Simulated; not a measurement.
# Br4Ba4H4, r2SCAN: a self-consistent calculation at fixed positions

Program: an electronic-structure code (development build), plane waves with its own PAW datasets. The cell is a slab in vacuum. It was generated, and needn't be a real material.

## Input

Lengths are in Å, energies in eV and positions fractional. Keys for the starting density, mixing and convergence are left out.

```yaml
crystal:
  lattice:
    - [4.683509, 0.0, 0.0]
    - [-0.135544, -8.943402, 0.0]
    - [0.0, 0.0, 18.589432]
  atoms:
    - { symbol: Br, position: [0.303341, 0.625325, 0.064134] }
    - { symbol: Br, position: [0.211167, 0.340125, 0.249567] }
    - { symbol: Br, position: [0.721076, 0.25971, 0.088928] }
    - { symbol: Br, position: [0.673537, 0.993107, 0.293206] }
    - { symbol: Ba, position: [0.22168, 0.010912, 0.173701] }
    - { symbol: Ba, position: [0.247838, 0.768384, 0.352219] }
    - { symbol: Ba, position: [0.722885, 0.579789, 0.188265] }
    - { symbol: Ba, position: [0.746632, 0.349956, 0.378087] }
    - { symbol: H, position: [0.688001, 0.86544, 0.120169] }
    - { symbol: H, position: [0.674528, 0.564858, 0.313995] }
    - { symbol: H, position: [0.207931, 0.994675, 0.01397] }
    - { symbol: H, position: [0.188473, 0.755187, 0.238514] }
kpoints:
  mp_grid: { grid: [4, 2, 1], shift: [0.5, 0.0, 0.0] }
magnetization:
  spin_polarized: false
scf:
  occupations: { method: gaussian, width: 0.1104 }
  lower_state_search: "off"
hamiltonian:
  pseudopotentials: { kind: paw }
  xc: r2scan
basis:
  ecutwfc: 500
```

## Result

- Free energy: -35102.6427 eV per cell, -2925.2202 eV per atom (its zero depends on the PAW datasets)
- Energy extrapolated to zero smearing: -35102.6039 eV per cell
- Valence electrons: 72
- k-points at the start of the run: 4
- Spin: not polarised

Electrons near each atom are the smooth valence density's integral over a sphere (radii in Å: Br 1.40, Ba 1.40, H 0.66). The spheres may overlap, only waves up to 11 Å⁻¹ are summed, and the values aren't ionic charges.

| Atom | Electrons |
|---|---|
| Br 1 | 6.01 |
| Br 2 | 6.13 |
| Br 3 | 6.02 |
| Br 4 | 6.16 |
| Ba 5 | 7.32 |
| Ba 6 | 7.39 |
| Ba 7 | 7.35 |
| Ba 8 | 7.33 |
| H 9 | 0.57 |
| H 10 | 0.68 |
| H 11 | 0.45 |
| H 12 | 0.69 |

Long-wave Fourier components of the smooth valence density, as the integral over the cell of the density times exp(-iG·r), in electrons:

| h k l | d, Å | Re | Im |
|---|---|---|---|
| 0 0 1 | 18.589 | 7.60 | -54.2 |
| 0 0 2 | 9.295 | -18.5 | -4.19 |
| 0 1 0 | 8.943 | -4.42 | 0.38 |
| 0 1 1 | 8.059 | 0.28 | 1.94 |
| 0 1 -1 | 8.059 | -0.59 | -1.31 |
| 0 1 2 | 6.445 | -4.21 | -1.12 |
| 0 1 -2 | 6.445 | -2.70 | -0.47 |
| 0 0 3 | 6.197 | 4.41 | -5.22 |
| 0 1 3 | 5.093 | -1.81 | 6.64 |
| 0 1 -3 | 5.093 | 0.04 | -3.00 |
| 1 0 0 | 4.683 | -3.92 | -0.22 |
| 0 0 4 | 4.647 | -8.36 | -5.49 |
| 1 0 1 | 4.541 | -1.07 | -0.40 |
| 1 0 -1 | 4.541 | -1.50 | -5.26 |

This state isn't known to be the ground state.
